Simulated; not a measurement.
# SnB2O6MgSi, PBE: a self-consistent calculation at fixed positions

Program: an electronic-structure code (development build), plane waves with its own PAW datasets. The cell is a crystal's, with a point defect. It was generated, and needn't be a real material.

## Input

Lengths are in Å, energies in eV and positions fractional. Keys for the starting density, mixing and convergence are left out.

```yaml
crystal:
  lattice:
    - [2.440466, 4.224471, 0.001548]
    - [-2.444394, 4.226739, -0.006829]
    - [-2.434227, 1.406442, 5.150763]
  atoms:
    - { symbol: Sn, position: [0.490954, 0.0049, 0.497426] }
    - { symbol: B, position: [0.269227, 0.463004, 0.803347] }
    - { symbol: B, position: [0.74012, 0.537276, 0.197908] }
    - { symbol: O, position: [0.529206, 0.231467, 0.736153] }
    - { symbol: O, position: [0.234029, 0.793174, 0.736028] }
    - { symbol: O, position: [0.993008, 0.495815, 0.744429] }
    - { symbol: O, position: [0.493894, 0.733744, 0.276318] }
    - { symbol: O, position: [0.771075, 0.204738, 0.264499] }
    - { symbol: O, position: [0.021573, 0.498118, 0.262402] }
    - { symbol: Mg, position: [0.006407, 0.004488, 0.00485] }
    - { symbol: Si, position: [0.852378, 0.457753, 0.529459] }
kpoints:
  mp_grid: { grid: [5, 5, 4], shift: [0.0, 0.5, 0.0] }
magnetization:
  spin_polarized: false
scf:
  occupations: { method: fermi_dirac, width: 0.0437 }
  lower_state_search: "off"
hamiltonian:
  pseudopotentials: { kind: paw }
  xc: pbe
basis:
  ecutwfc: 420
```

## Result

- Free energy: -12295.3267 eV per cell, -1117.7570 eV per atom (its zero depends on the PAW datasets)
- Energy extrapolated to zero smearing: -12295.3214 eV per cell
- Valence electrons: 70
- k-points at the start of the run: 51
- Spin: not polarised

Electrons near each atom are the smooth valence density's integral over a sphere (radii in Å: Sn 1.40, B 1.15, O 0.95, Mg 1.40, Si 1.40). The spheres may overlap, only waves up to 11 Å⁻¹ are summed, and the values aren't ionic charges.

| Atom | Electrons |
|---|---|
| Sn 1 | 12.71 |
| B 2 | 5.46 |
| B 3 | 5.88 |
| O 4 | 5.85 |
| O 5 | 5.86 |
| O 6 | 6.20 |
| O 7 | 6.05 |
| O 8 | 5.84 |
| O 9 | 6.06 |
| Mg 10 | 9.13 |
| Si 11 | 6.50 |

Long-wave Fourier components of the smooth valence density, as its integral over the cell times exp(-iG·r), in electrons:

| h k l | d, Å | Re | Im |
|---|---|---|---|
| 0 0 1 | 5.156 | -6.82 | 0.22 |
| 1 0 0 | 4.080 | -0.16 | 1.09 |
| 1 1 0 | 4.077 | -2.09 | -2.44 |
| 0 1 1 | 4.077 | 0.08 | 0.52 |
| 0 1 0 | 3.717 | 5.41 | -1.13 |
| 1 1 1 | 3.706 | 7.15 | 1.20 |
| 1 0 -1 | 3.706 | 5.85 | -1.11 |
| 1 0 1 | 2.857 | 23.5 | -0.67 |
| 1 1 -1 | 2.854 | 22.8 | 1.41 |
| 0 1 2 | 2.849 | 21.2 | -0.63 |
| 0 0 2 | 2.578 | -11.0 | 0.54 |
| 0 1 -1 | 2.502 | -0.90 | -0.53 |
| 1 1 2 | 2.495 | -0.80 | -2.13 |
| 1 0 -2 | 2.494 | -1.34 | 0.68 |

This state isn't known to be the ground state.
